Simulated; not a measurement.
# Ba3Pt3Na3, a composed functional: a self-consistent calculation at fixed positions

Program: an electronic-structure code (development build), plane waves with its own PAW datasets. The cell is a known structure type with other elements put in, at an estimated volume. It was generated, and needn't be a real material.

## Input

Lengths are in Å, energies in eV and positions fractional. Keys for the starting density, mixing and convergence are left out.

```yaml
crystal:
  lattice:
    - [3.922285, 6.793596, 0.0]
    - [-3.922285, 6.793596, 0.0]
    - [0.0, 0.0, 4.6198]
  atoms:
    - { symbol: Ba, position: [0.58525, 0.41475, 0.5] }
    - { symbol: Ba, position: [0.41475, 0.0, 0.5] }
    - { symbol: Ba, position: [0.0, 0.58525, 0.5] }
    - { symbol: Pt, position: [0.33333, 0.33334, 0.0] }
    - { symbol: Pt, position: [0.66667, 0.66666, 0.0] }
    - { symbol: Na, position: [0.238, 0.762, 0.0] }
    - { symbol: Na, position: [0.762, 0.0, 0.0] }
    - { symbol: Na, position: [0.0, 0.238, 0.0] }
    - { symbol: Pt, position: [0.0, 0.0, 0.5] }
kpoints:
  mp_grid: { grid: [2, 2, 2], shift: [0, 0, 0] }
magnetization:
  spin_polarized: false
scf:
  occupations: { method: fermi_dirac }
hamiltonian:
  pseudopotentials: { kind: paw }
  xc:
    exchange: pbe
    correlation: pbe
    exx: { coeff: 0.196, omega: 0.13 }
basis:
  ecutwfc: 420
```

## Result

The hybrid ran on the mesh above. Its free energy and density were then corrected to a 3×3×4 mesh, by adding the change that a PBE run showed between the two meshes.

- Free energy: -59897.7704 eV per cell, -6655.3078 eV per atom (its zero depends on the PAW datasets)
- Valence electrons: 111
- k-points at the start of the run: 4
- Spin: not polarised

Electrons near each atom are the smooth valence density's integral over a sphere (radii in Å: Ba 1.40, Pt 1.40, Na 1.40). The spheres may overlap, only waves up to 11 Å⁻¹ are summed, and the values aren't ionic charges.

| Atom | Electrons |
|---|---|
| Ba 1 | 7.39 |
| Ba 2 | 7.39 |
| Ba 3 | 7.39 |
| Pt 4 | 16.95 |
| Pt 5 | 16.95 |
| Na 6 | 8.40 |
| Na 7 | 8.40 |
| Na 8 | 8.40 |
| Pt 9 | 16.95 |

Long-wave Fourier components of the smooth valence density, as its integral over the cell times exp(-iG·r), in electrons:

| h k l | d, Å | Re | Im |
|---|---|---|---|
| 1 0 0 | 6.794 | 3.95 | 0.00 |
| 0 1 0 | 6.794 | 3.95 | 0.00 |
| 1 1 0 | 6.794 | 3.95 | 0.00 |
| 0 0 1 | 4.620 | 19.7 | 0.00 |
| 1 -1 0 | 3.922 | 27.9 | 3.85 |
| 2 1 0 | 3.922 | 27.9 | -3.85 |
| 1 2 0 | 3.922 | 27.9 | 3.85 |
| 1 0 1 | 3.820 | -14.5 | 0.00 |
| 1 0 -1 | 3.820 | -14.5 | 0.00 |
| 0 1 1 | 3.820 | -14.5 | 0.00 |
| 0 1 -1 | 3.820 | -14.5 | 0.00 |
| 1 1 1 | 3.820 | -14.5 | 0.00 |
| 1 1 -1 | 3.820 | -14.5 | 0.00 |
| 2 0 0 | 3.397 | 1.46 | 0.00 |

This state isn't known to be the ground state.
